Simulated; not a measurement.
# Co4As12, a composed functional: a self-consistent calculation at fixed positions

Program: an electronic-structure code (development build), plane waves with its own PAW datasets. The cell is a known structure type with other elements put in, at an estimated volume. It was generated, and needn't be a real material.

## Input

Lengths are in Å, energies in eV and positions fractional. Keys for the starting density, mixing and convergence are left out.

```yaml
crystal:
  lattice:
    - [-4.207809, 4.207809, 4.207809]
    - [4.207809, -4.207809, 4.207809]
    - [4.207809, 4.207809, -4.207809]
  atoms:
    - { symbol: Co, position: [0.5, 0.5, 0.5] }
    - { symbol: Co, position: [0.0, 0.0, 0.5] }
    - { symbol: Co, position: [0.5, 0.0, 0.0] }
    - { symbol: Co, position: [0.0, 0.5, 0.0] }
    - { symbol: As, position: [0.4931, 0.1454, 0.3477] }
    - { symbol: As, position: [0.7977, 0.1454, 0.6523] }
    - { symbol: As, position: [0.5069, 0.8546, 0.6523] }
    - { symbol: As, position: [0.2023, 0.8546, 0.3477] }
    - { symbol: As, position: [0.3477, 0.4931, 0.1454] }
    - { symbol: As, position: [0.6523, 0.7977, 0.1454] }
    - { symbol: As, position: [0.6523, 0.5069, 0.8546] }
    - { symbol: As, position: [0.3477, 0.2023, 0.8546] }
    - { symbol: As, position: [0.1454, 0.3477, 0.4931] }
    - { symbol: As, position: [0.1454, 0.6523, 0.7977] }
    - { symbol: As, position: [0.8546, 0.6523, 0.5069] }
    - { symbol: As, position: [0.8546, 0.3477, 0.2023] }
kpoints:
  mp_grid: { grid: [3, 3, 3], shift: [0.0, 0.0, 0.0] }
magnetization:
  spin_polarized: false
scf:
  occupations: { method: cold, width: 0.0644 }
  lower_state_search: "off"
hamiltonian:
  pseudopotentials: { kind: paw }
  xc: { exchange: { rpbe: 0.45, b88: 0.55 }, correlation: lyp }
basis:
  ecutwfc: 420
```

## Result

- Free energy: -78909.5491 eV per cell, -4931.8468 eV per atom (its zero depends on the PAW datasets)
- Energy extrapolated to zero smearing: -78909.5483 eV per cell
- Valence electrons: 248
- k-points at the start of the run: 4
- Spin: not polarised

Electrons near each atom are the smooth valence density's integral over a sphere (radii in Å: Co 1.39, As 1.40). The spheres may overlap, only waves up to 11 Å⁻¹ are summed, and the values aren't ionic charges.

| Atom | Electrons |
|---|---|
| Co 1 | 17.03 |
| Co 2 | 17.03 |
| Co 3 | 17.03 |
| Co 4 | 17.03 |
| As 5 | 14.16 |
| As 6 | 14.16 |
| As 7 | 14.16 |
| As 8 | 14.16 |
| As 9 | 14.16 |
| As 10 | 14.16 |
| As 11 | 14.16 |
| As 12 | 14.16 |
| As 13 | 14.16 |
| As 14 | 14.16 |
| As 15 | 14.16 |
| As 16 | 14.16 |

Long-wave Fourier components of the smooth valence density, as its integral over the cell times exp(-iG·r), in electrons:

| h k l | d, Å | Re | Im |
|---|---|---|---|
| 0 0 1 | 5.951 | -16.9 | 0.00 |
| 0 1 0 | 5.951 | -16.9 | 0.00 |
| 0 1 -1 | 5.951 | -16.9 | 0.00 |
| 1 0 0 | 5.951 | -16.9 | 0.00 |
| 1 0 -1 | 5.951 | -16.9 | 0.00 |
| 1 -1 0 | 5.951 | -16.9 | 0.00 |
| 1 1 -1 | 4.208 | -38.4 | 0.00 |
| 1 -1 1 | 4.208 | -38.4 | 0.00 |
| 1 -1 -1 | 4.208 | -38.4 | 0.00 |
| 0 1 1 | 3.436 | -18.0 | 0.00 |
| 0 1 -2 | 3.436 | -18.0 | 0.00 |
| 1 0 1 | 3.436 | -18.0 | 0.00 |
| 1 0 -2 | 3.436 | -18.0 | 0.00 |
| 1 -2 0 | 3.436 | -18.0 | 0.00 |

This state isn't known to be the ground state.
